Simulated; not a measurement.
# Cd2Br2N2H6, PBE: a self-consistent calculation at fixed positions

Program: an electronic-structure code (development build), plane waves with its own PAW datasets. The cell is a known structure type with other elements put in, then strained and with its atoms displaced. It was generated, and needn't be a real material.

## Input

Lengths are in Å, energies in eV and positions fractional. Keys for the starting density, mixing and convergence are left out.

```yaml
crystal:
  lattice:
    - [4.26405, 0.042467, -0.090053]
    - [0.059481, 5.965064, 0.008484]
    - [-1.047046, 0.000681, 6.856808]
  atoms:
    - { symbol: Cd, position: [0.646931, 0.274538, 0.031184] }
    - { symbol: Cd, position: [0.334523, 0.781633, 0.962871] }
    - { symbol: Br, position: [0.061155, 0.250074, 0.771578] }
    - { symbol: Br, position: [0.954063, 0.766587, 0.247166] }
    - { symbol: "N", position: [0.462904, 0.258094, 0.299333] }
    - { symbol: "N", position: [0.535156, 0.733774, 0.68967] }
    - { symbol: H, position: [0.637916, 0.250324, 0.445447] }
    - { symbol: H, position: [0.360449, 0.734893, 0.566787] }
    - { symbol: H, position: [0.326116, 0.401443, 0.3334] }
    - { symbol: H, position: [0.674212, 0.912696, 0.692709] }
    - { symbol: H, position: [0.6701, 0.592983, 0.686113] }
    - { symbol: H, position: [0.293485, 0.064485, 0.305752] }
kpoints:
  mp_grid: { grid: [4, 3, 3], shift: [0.0, 0.0, 0.0] }
magnetization:
  spin_polarized: false
scf:
  occupations: { method: fermi_dirac }
  lower_state_search: "off"
hamiltonian:
  pseudopotentials: { kind: paw }
  xc: pbe
basis:
  ecutwfc: 420
```

## Result

- Free energy: -22939.6438 eV per cell, -1911.6370 eV per atom (its zero depends on the PAW datasets)
- Energy extrapolated to zero smearing: -22939.5964 eV per cell
- Valence electrons: 70
- k-points at the start of the run: 19
- Spin: not polarised

Electrons near each atom are the smooth valence density's integral over a sphere (radii in Å: Cd 1.40, Br 1.40, N 1.02, H 0.66). The spheres may overlap, only waves up to 11 Å⁻¹ are summed, and the values aren't ionic charges.

| Atom | Electrons |
|---|---|
| Cd 1 | 18.73 |
| Cd 2 | 18.70 |
| Br 3 | 6.07 |
| Br 4 | 6.06 |
| N 5 | 5.07 |
| N 6 | 5.31 |
| H 7 | 0.75 |
| H 8 | 0.93 |
| H 9 | 0.86 |
| H 10 | 0.65 |
| H 11 | 0.96 |
| H 12 | 0.54 |

Long-wave Fourier components of the smooth valence density, as its integral over the cell times exp(-iG·r), in electrons:

| h k l | d, Å | Re | Im |
|---|---|---|---|
| 0 0 1 | 6.833 | 30.5 | 0.57 |
| 0 1 0 | 5.964 | 0.70 | -0.06 |
| 0 1 1 | 4.501 | -6.26 | -0.62 |
| 0 1 -1 | 4.486 | 8.35 | -1.43 |
| 1 0 0 | 4.201 | -19.6 | -1.57 |
| 1 0 -1 | 3.889 | -17.1 | -0.79 |
| 1 1 0 | 3.468 | 20.6 | -2.85 |
| 0 0 2 | 3.417 | 13.0 | 1.45 |
| 1 -1 0 | 3.402 | -18.6 | -5.65 |
| 1 0 1 | 3.332 | -7.45 | -1.22 |
| 1 1 -1 | 3.283 | 5.01 | -2.37 |
| 1 -1 -1 | 3.233 | -6.36 | -4.24 |
| 0 2 0 | 2.982 | -37.6 | 9.48 |
| 0 1 2 | 2.969 | -3.74 | 1.64 |

This state isn't known to be the ground state.
